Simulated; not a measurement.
# Br4Be2, PBEsol: a self-consistent calculation at fixed positions

Program: an electronic-structure code (development build), plane waves with its own PAW datasets. The cell is a slab in vacuum. It was generated, and needn't be a real material.

## Input

Lengths are in Å, energies in eV and positions fractional. Keys for the starting density, mixing and convergence are left out.

```yaml
crystal:
  lattice:
    - [5.869551, 0.0, 0.0]
    - [2.788203, -5.707099, 0.0]
    - [0.0, 0.0, 20.99571652]
  atoms:
    - { symbol: Br, position: [0.202883, 0.925278, 0.45306444] }
    - { symbol: Br, position: [0.663544, 0.262144, 0.40484448] }
    - { symbol: Br, position: [0.938072, 0.499113, 0.51911083] }
    - { symbol: Br, position: [0.701222, 0.157599, 0.56738539] }
    - { symbol: Be, position: [0.874528, 0.209735, 0.48498928] }
    - { symbol: Be, position: [0.753952, 0.460838, 0.59515552] }
kpoints:
  mp_grid: { grid: [4, 3, 1], shift: [0.0, 0.0, 0.0] }
magnetization:
  spin_polarized: false
scf:
  occupations: { method: methfessel_paxton, width: 0.0205 }
  lower_state_search: "off"
hamiltonian:
  pseudopotentials: { kind: paw }
  xc: pbesol
efield:
  axis: 3
  dipole_correction: true
basis:
  ecutwfc: 420
```

## Result

- Free energy: -11128.1716 eV per cell, -1854.6953 eV per atom (its zero depends on the PAW datasets)
- Energy extrapolated to zero smearing: -11128.1715 eV per cell
- Valence electrons: 32
- k-points at the start of the run: 7
- Spin: not polarised

Electrons near each atom are the smooth valence density's integral over a sphere (radii in Å: Br 1.40, Be 1.31). The spheres may overlap, only waves up to 11 Å⁻¹ are summed, and the values aren't ionic charges.

| Atom | Electrons |
|---|---|
| Br 1 | 6.07 |
| Br 2 | 6.10 |
| Br 3 | 6.18 |
| Br 4 | 6.16 |
| Be 5 | 2.68 |
| Be 6 | 1.83 |

Long-wave Fourier components of the smooth valence density, as its integral over the cell times exp(-iG·r), in electrons:

| h k l | d, Å | Re | Im |
|---|---|---|---|
| 0 0 1 | 20.996 | -28.9 | -1.49 |
| 0 0 2 | 10.498 | 20.9 | 2.20 |
| 0 0 3 | 6.999 | -11.0 | -1.77 |
| 0 1 0 | 5.707 | 1.35 | -9.24 |
| 0 1 1 | 5.507 | -1.52 | 6.55 |
| 0 1 -1 | 5.507 | -0.75 | 9.00 |
| 1 0 0 | 5.274 | 2.98 | 8.37 |
| 0 0 4 | 5.249 | 2.53 | 0.47 |
| 1 1 0 | 5.165 | 8.21 | -1.08 |
| 1 0 1 | 5.115 | -5.08 | -6.05 |
| 1 0 -1 | 5.115 | -1.71 | -7.98 |
| 1 1 1 | 5.015 | -7.51 | -1.32 |
| 1 1 -1 | 5.015 | -6.10 | 4.25 |
| 0 1 2 | 5.014 | 0.69 | -1.75 |

This state isn't known to be the ground state.
